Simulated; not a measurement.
# MnPbAl6, r2SCAN: a self-consistent calculation at fixed positions

Program: an electronic-structure code (development build), plane waves with its own PAW datasets. The cell is a known structure type with other elements put in, at an estimated volume. It was generated, and needn't be a real material.

## Input

Lengths are in Å, energies in eV and positions fractional. Keys for the starting density, mixing and convergence are left out.

```yaml
crystal:
  lattice:
    - [2.755033, 4.771853, 0.0]
    - [-2.755033, 4.771853, 0.0]
    - [-2.755033, 1.590614, 4.883839]
  atoms:
    - { symbol: Mn, position: [0.0, 0.0, 0.0] }
    - { symbol: Pb, position: [0.5, 0.0, 0.5] }
    - { symbol: Al, position: [0.239, 0.859, 0.76] }
    - { symbol: Al, position: [0.902, 0.479, 0.76] }
    - { symbol: Al, position: [0.619, 0.142, 0.76] }
    - { symbol: Al, position: [0.761, 0.141, 0.24] }
    - { symbol: Al, position: [0.098, 0.521, 0.24] }
    - { symbol: Al, position: [0.381, 0.858, 0.24] }
kpoints:
  mp_grid: { grid: [4, 5, 4], shift: [0.0, 0.5, 0.5] }
magnetization:
  spin_polarized: false
scf:
  occupations: { method: gaussian, width: 0.0113 }
  lower_state_search: "off"
hamiltonian:
  pseudopotentials: { kind: paw }
  xc: r2scan
basis:
  ecutwfc: 500
```

## Result

- Free energy: -19052.1119 eV per cell, -2381.5140 eV per atom (its zero depends on the PAW datasets)
- Energy extrapolated to zero smearing: -19052.1115 eV per cell
- Valence electrons: 47
- k-points at the start of the run: 40
- Spin: not polarised

Electrons near each atom are the smooth valence density's integral over a sphere (radii in Å: Mn 1.40, Pb 1.40, Al 1.40). The spheres may overlap, only waves up to 11 Å⁻¹ are summed, and the values aren't ionic charges.

| Atom | Electrons |
|---|---|
| Mn 1 | 16.15 |
| Pb 2 | 13.49 |
| Al 3 | 2.74 |
| Al 4 | 2.74 |
| Al 5 | 2.74 |
| Al 6 | 2.74 |
| Al 7 | 2.74 |
| Al 8 | 2.74 |

Long-wave Fourier components of the smooth valence density, as its integral over the cell times exp(-iG·r), in electrons:

| h k l | d, Å | Re | Im |
|---|---|---|---|
| 0 0 1 | 4.884 | 3.08 | 0.00 |
| 1 1 0 | 4.537 | 3.10 | 0.00 |
| 0 1 1 | 4.537 | 3.09 | 0.00 |
| 1 0 0 | 4.537 | 3.10 | 0.00 |
| 0 1 0 | 3.998 | 22.7 | 0.00 |
| 1 1 1 | 3.998 | 22.7 | 0.00 |
| 1 0 -1 | 3.998 | 22.7 | 0.00 |
| 0 1 2 | 2.906 | 17.5 | 0.00 |
| 1 0 1 | 2.906 | 17.5 | 0.00 |
| 1 1 -1 | 2.906 | 17.5 | 0.00 |
| 1 2 1 | 2.755 | 16.1 | 0.00 |
| 1 -1 -1 | 2.755 | 16.1 | 0.00 |
| 2 1 0 | 2.755 | 16.1 | 0.00 |
| 0 1 -1 | 2.497 | 3.09 | 0.00 |

This state isn't known to be the ground state.
